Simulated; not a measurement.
# Tm2Te2, PBEsol +U: a self-consistent calculation at fixed positions

Program: an electronic-structure code (development build), plane waves with its own PAW datasets. The cell is a known structure type with other elements put in, at an estimated volume. It was generated, and needn't be a real material.

## Input

Lengths are in Å, energies in eV and positions fractional. Keys for the starting density, mixing and convergence are left out.

```yaml
crystal:
  lattice:
    - [3.14406312, 3.14406312, 0.0]
    - [-3.14406312, 3.14406312, 0.0]
    - [0.0, 0.0, 6.28812623]
  atoms:
    - { symbol: Tm, position: [0.0, 0.0, 0.0], spin: 1.0 }
    - { symbol: Tm, position: [0.5, 0.5, 0.5], spin: -1.0 }
    - { symbol: Te, position: [0.0, 0.0, 0.5] }
    - { symbol: Te, position: [0.5, 0.5, 0.0] }
kpoints:
  mp_grid: { grid: [4, 4, 3], shift: [0.0, 0.0, 0.5] }
magnetization:
  spin_polarized: true
scf:
  occupations: { method: fermi_dirac, width: 0.0216 }
hamiltonian:
  pseudopotentials: { kind: paw }
  xc: pbesol
  hubbard:
    projectors: all-electron-ortho-atomic
    sites: [{ species: Tm, l: f, u_eff: 6.95 }]
basis:
  ecutwfc: 420
```

## Result

- Free energy: -39399.2891 eV per cell, -9849.8223 eV per atom (its zero depends on the PAW datasets)
- Energy extrapolated to zero smearing: -39399.2891 eV per cell
- Valence electrons: 78
- k-points at the start of the run: 12
- Spin: collinear
- Total spin moment of the cell: about 0.0 μB

Electrons near each atom are the smooth valence density's integral over a sphere (radii in Å: Tm 1.40, Te 1.40). The spheres may overlap, only waves up to 11 Å⁻¹ are summed, and the values aren't ionic charges. The spin moments are the program's own, from other spheres that don't overlap.

| Atom | Electrons | Spin moment, μB |
|---|---|---|
| Tm 1 | 20.93 | 1.01 |
| Tm 2 | 20.93 | -1.01 |
| Te 3 | 14.36 | 0.00 |
| Te 4 | 14.36 | 0.00 |

Long-wave Fourier components of the smooth valence density, as its integral over the cell times exp(-iG·r), in electrons:

| h k l | d, Å | Re | Im |
|---|---|---|---|
| 0 1 1 | 3.631 | 13.0 | 0.00 |
| 0 1 -1 | 3.631 | 13.0 | 0.00 |
| 1 0 1 | 3.631 | 13.0 | 0.00 |
| 1 0 -1 | 3.631 | 13.0 | 0.00 |
| 1 1 0 | 3.144 | 52.3 | 0.00 |
| 1 -1 0 | 3.144 | 52.3 | 0.00 |
| 0 0 2 | 3.144 | 52.2 | 0.00 |
| 0 2 0 | 2.223 | 39.5 | 0.00 |
| 2 0 0 | 2.223 | 39.5 | 0.00 |
| 1 1 2 | 2.223 | 39.5 | 0.00 |
| 1 1 -2 | 2.223 | 39.5 | 0.00 |
| 1 -1 2 | 2.223 | 39.5 | 0.00 |
| 1 -1 -2 | 2.223 | 39.5 | 0.00 |
| 1 2 1 | 1.896 | 11.4 | 0.00 |

This state isn't known to be the ground state. An open f shell has many self-consistent states, and a run often ends in a higher one.
